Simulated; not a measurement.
# La6Sn13Co4, a composed functional: a self-consistent calculation at fixed positions

Program: an electronic-structure code (development build), plane waves with its own PAW datasets. The cell is a crystal's, with a point defect. It was generated, and needn't be a real material.

## Input

Lengths are in Å, energies in eV and positions fractional. Keys for the starting density, mixing and convergence are left out.

```yaml
crystal:
  lattice:
    - [4.458379, 0.000618, 4.476902]
    - [2.231795, -13.397363, -0.004455]
    - [4.448177, -0.004048, -4.466722]
  atoms:
    - { symbol: La, position: [0.072142, 0.636448, 0.07048], spin: 0.0 }
    - { symbol: La, position: [0.588357, 0.625323, 0.594845], spin: 0.0 }
    - { symbol: La, position: [0.411575, 0.362984, 0.418913], spin: 0.0 }
    - { symbol: La, position: [0.907592, 0.363924, 0.895701], spin: 0.0 }
    - { symbol: Sn, position: [0.288066, 0.815499, 0.794179], spin: 0.0 }
    - { symbol: Sn, position: [0.766268, 0.821509, 0.283197], spin: 0.0 }
    - { symbol: Sn, position: [0.203182, 0.180238, 0.709219], spin: 0.0 }
    - { symbol: Sn, position: [0.692284, 0.181593, 0.206268], spin: 0.0 }
    - { symbol: La, position: [0.999241, 0.99525, 0.5019], spin: 0.0 }
    - { symbol: La, position: [0.509445, 0.995635, 0.022634], spin: 0.0 }
    - { symbol: Sn, position: [0.002062, 0.00537, 0.996823], spin: 0.0 }
    - { symbol: Sn, position: [0.505739, 0.994899, 0.516454], spin: 0.0 }
    - { symbol: Sn, position: [0.388694, 0.435542, 0.908114], spin: 0.0 }
    - { symbol: Sn, position: [0.113091, 0.564544, 0.607888], spin: 0.0 }
    - { symbol: Sn, position: [0.593126, 0.560774, 0.113528], spin: 0.0 }
    - { symbol: Sn, position: [0.190362, 0.17507, 0.201143], spin: 0.0 }
    - { symbol: Sn, position: [0.681474, 0.1788, 0.729997], spin: 0.0 }
    - { symbol: Sn, position: [0.301379, 0.815367, 0.30725], spin: 0.0 }
    - { symbol: Sn, position: [0.78683, 0.822263, 0.811875], spin: 0.0 }
    - { symbol: Co, position: [0.42106, 0.260328, 0.912513], spin: 3.0 }
    - { symbol: Co, position: [0.942982, 0.254104, 0.430208], spin: 3.0 }
    - { symbol: Co, position: [0.070716, 0.745948, 0.56243], spin: 3.0 }
    - { symbol: Co, position: [0.563925, 0.739705, 0.053936], spin: 3.0 }
kpoints:
  mp_grid: { grid: [3, 2, 3], shift: [0.0, 0.0, 0.0] }
magnetization:
  spin_polarized: true
scf:
  occupations: { method: methfessel_paxton, width: 0.0794 }
hamiltonian:
  pseudopotentials: { kind: paw }
  xc: { exchange: b88, correlation: pbe }
basis:
  ecutwfc: 420
```

## Result

- Free energy: -136766.0819 eV per cell, -5946.3514 eV per atom (its zero depends on the PAW datasets)
- Energy extrapolated to zero smearing: -136766.0808 eV per cell
- Valence electrons: 316
- k-points at the start of the run: 10
- Spin: collinear, with every site's spin moment under 0.01 μB

Electrons near each atom are the smooth valence density's integral over a sphere (radii in Å: La 1.40, Sn 1.40, Co 1.39). The spheres may overlap, only waves up to 11 Å⁻¹ are summed, and the values aren't ionic charges.

| Atom | Electrons |
|---|---|
| La 1 | 8.25 |
| La 2 | 8.25 |
| La 3 | 8.22 |
| La 4 | 8.21 |
| Sn 5 | 12.52 |
| Sn 6 | 12.51 |
| Sn 7 | 12.54 |
| Sn 8 | 12.46 |
| La 9 | 8.39 |
| La 10 | 8.44 |
| Sn 11 | 12.35 |
| Sn 12 | 12.34 |
| Sn 13 | 12.57 |
| Sn 14 | 12.46 |
| Sn 15 | 12.49 |
| Sn 16 | 12.48 |
| Sn 17 | 12.53 |
| Sn 18 | 12.50 |
| Sn 19 | 12.52 |
| Co 20 | 17.30 |
| Co 21 | 16.81 |
| Co 22 | 17.09 |
| Co 23 | 17.23 |

Long-wave Fourier components of the smooth valence density, as its integral over the cell times exp(-iG·r), in electrons:

| h k l | d, Å | Re | Im |
|---|---|---|---|
| 0 1 0 | 13.396 | 25.7 | 5.48 |
| 0 2 0 | 6.698 | -62.2 | -8.69 |
| 1 0 0 | 6.275 | -13.4 | -9.84 |
| 0 0 1 | 6.260 | 12.8 | 11.4 |
| 1 1 0 | 5.956 | 4.72 | 9.85 |
| 0 1 1 | 5.947 | -3.97 | -10.8 |
| 1 -1 0 | 5.443 | 13.3 | 7.51 |
| 0 1 -1 | 5.431 | -12.1 | 3.19 |
| 1 2 0 | 4.872 | -2.01 | -9.38 |
| 0 2 1 | 4.869 | -0.29 | 5.61 |
| 1 0 -1 | 4.472 | -57.2 | 4.20 |
| 0 3 0 | 4.465 | -29.9 | 10.3 |
| 1 1 1 | 4.394 | -33.6 | -9.80 |
| 1 0 1 | 4.393 | -23.5 | 12.9 |

This state isn't known to be the ground state.
